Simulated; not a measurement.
# CsCd4As3, PBEsol: a self-consistent calculation at fixed positions

Program: an electronic-structure code (development build), plane waves with its own PAW datasets. The cell is strained, with displaced atoms. It was generated, and needn't be a real material.

## Input

Lengths are in Å, energies in eV and positions fractional. Keys for the starting density, mixing and convergence are left out.

```yaml
crystal:
  lattice:
    - [4.46502, -0.002426, -0.037989]
    - [-0.002426, 4.464822, 0.00987]
    - [-0.091085, 0.023664, 10.389291]
  atoms:
    - { symbol: Cs, position: [0.008163, 0.069539, 0.500477] }
    - { symbol: Cd, position: [0.057973, 0.52264, 0.176799] }
    - { symbol: Cd, position: [0.505137, 0.999351, 0.154414] }
    - { symbol: Cd, position: [0.012948, 0.470964, 0.85713] }
    - { symbol: Cd, position: [0.457465, 0.000468, 0.836128] }
    - { symbol: As, position: [0.502889, 0.538355, 0.286582] }
    - { symbol: As, position: [0.520167, 0.50732, 0.692042] }
    - { symbol: As, position: [0.029667, 0.00363, 0.008206] }
kpoints:
  mp_grid: { grid: [4, 4, 2], shift: [0.5, 0.5, 0.5] }
magnetization:
  spin_polarized: false
scf:
  occupations: { method: methfessel_paxton, width: 0.0157 }
  lower_state_search: "off"
hamiltonian:
  pseudopotentials: { kind: paw }
  xc: pbesol
basis:
  ecutwfc: 420
```

## Result

- Free energy: -52761.9832 eV per cell, -6595.2479 eV per atom (its zero depends on the PAW datasets)
- Energy extrapolated to zero smearing: -52761.9832 eV per cell
- Valence electrons: 134
- k-points at the start of the run: 16
- Spin: not polarised

Electrons near each atom are the smooth valence density's integral over a sphere (radii in Å: Cs 1.40, Cd 1.40, As 1.40). The spheres may overlap, only waves up to 11 Å⁻¹ are summed, and the values aren't ionic charges.

| Atom | Electrons |
|---|---|
| Cs 1 | 6.68 |
| Cd 2 | 18.97 |
| Cd 3 | 18.90 |
| Cd 4 | 18.78 |
| Cd 5 | 18.80 |
| As 6 | 14.32 |
| As 7 | 13.97 |
| As 8 | 14.21 |

Long-wave Fourier components of the smooth valence density, as its integral over the cell times exp(-iG·r), in electrons:

| h k l | d, Å | Re | Im |
|---|---|---|---|
| 0 0 1 | 10.388 | 39.2 | -2.83 |
| 0 0 2 | 5.194 | -31.0 | -2.00 |
| 0 1 0 | 4.465 | -6.93 | 0.38 |
| 1 0 0 | 4.465 | -7.91 | -11.7 |
| 1 0 -1 | 4.128 | 14.9 | -6.82 |
| 0 1 1 | 4.109 | 21.6 | 2.05 |
| 0 1 -1 | 4.095 | 8.30 | -1.80 |
| 1 0 1 | 4.076 | 12.1 | -8.66 |
| 0 0 3 | 3.463 | -32.7 | 8.27 |
| 1 0 -2 | 3.415 | 31.2 | -4.09 |
| 0 1 2 | 3.393 | 35.0 | -7.01 |
| 0 1 -2 | 3.378 | 28.1 | -3.34 |
| 1 0 2 | 3.357 | 33.7 | 7.27 |
| 1 -1 0 | 3.159 | -20.3 | 4.49 |

This state isn't known to be the ground state.
